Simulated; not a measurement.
# Ti2Na2S3Se, r2SCAN: a self-consistent calculation at fixed positions

Program: an electronic-structure code (development build), plane waves with its own PAW datasets. The cell is a crystal's, with a point defect. It was generated, and needn't be a real material.

## Input

Lengths are in Å, energies in eV and positions fractional. Keys for the starting density, mixing and convergence are left out.

```yaml
crystal:
  lattice:
    - [5.18559, 2.961, 0.030368]
    - [-1.802052, 3.088344, -0.00459]
    - [1.763095, 0.996472, 7.114795]
  atoms:
    - { symbol: Ti, position: [0.99539, 0.979549, 0.983642] }
    - { symbol: Ti, position: [0.501823, 0.509738, 0.975054] }
    - { symbol: Na, position: [0.000129, 0.518417, 0.528107] }
    - { symbol: Na, position: [0.464177, 0.011227, 0.508878] }
    - { symbol: S, position: [0.206537, 0.462736, 0.829327] }
    - { symbol: S, position: [0.735456, 0.065526, 0.844308] }
    - { symbol: S, position: [0.236736, 0.022733, 0.187992] }
    - { symbol: Se, position: [0.797151, 0.425357, 0.164799] }
kpoints:
  mp_grid: { grid: [3, 5, 3], shift: [0.0, 0.0, 0.5] }
magnetization:
  spin_polarized: false
scf:
  occupations: { method: fermi_dirac }
  lower_state_search: "off"
hamiltonian:
  pseudopotentials: { kind: paw }
  xc: r2scan
total_charge: 1
basis:
  ecutwfc: 500
```

## Result

- Free energy: -16198.6754 eV per cell, -2024.8344 eV per atom (its zero depends on the PAW datasets)
- Energy extrapolated to zero smearing: -16198.5964 eV per cell
- Valence electrons: 75
- k-points at the start of the run: 23
- Spin: not polarised

Electrons near each atom are the smooth valence density's integral over a sphere (radii in Å: Ti 1.40, Na 1.40, S 1.32, Se 1.40). The spheres may overlap, only waves up to 11 Å⁻¹ are summed, and the values aren't ionic charges.

| Atom | Electrons |
|---|---|
| Ti 1 | 11.75 |
| Ti 2 | 11.11 |
| Na 3 | 8.18 |
| Na 4 | 8.15 |
| S 5 | 5.63 |
| S 6 | 5.76 |
| S 7 | 5.36 |
| Se 8 | 15.36 |

Long-wave Fourier components of the smooth valence density, as its integral over the cell times exp(-iG·r), in electrons:

| h k l | d, Å | Re | Im |
|---|---|---|---|
| 0 0 1 | 7.104 | 19.8 | -4.07 |
| 1 0 0 | 5.735 | 5.66 | 7.54 |
| 1 0 1 | 5.231 | 9.89 | 4.96 |
| 1 0 -1 | 3.956 | -4.76 | 9.54 |
| 0 1 0 | 3.575 | -7.60 | -6.31 |
| 0 0 2 | 3.552 | 17.9 | -6.01 |
| 1 0 2 | 3.486 | 4.88 | -9.11 |
| 0 1 -1 | 3.197 | -0.51 | -7.18 |
| 0 1 1 | 3.191 | -7.47 | 1.87 |
| 1 -1 0 | 3.046 | -6.93 | -8.57 |
| 1 1 0 | 3.023 | 2.53 | -8.17 |
| 1 -1 1 | 2.965 | 9.58 | 5.02 |
| 2 0 1 | 2.961 | -0.17 | 8.76 |
| 1 1 1 | 2.939 | 12.1 | -4.65 |

This state isn't known to be the ground state.
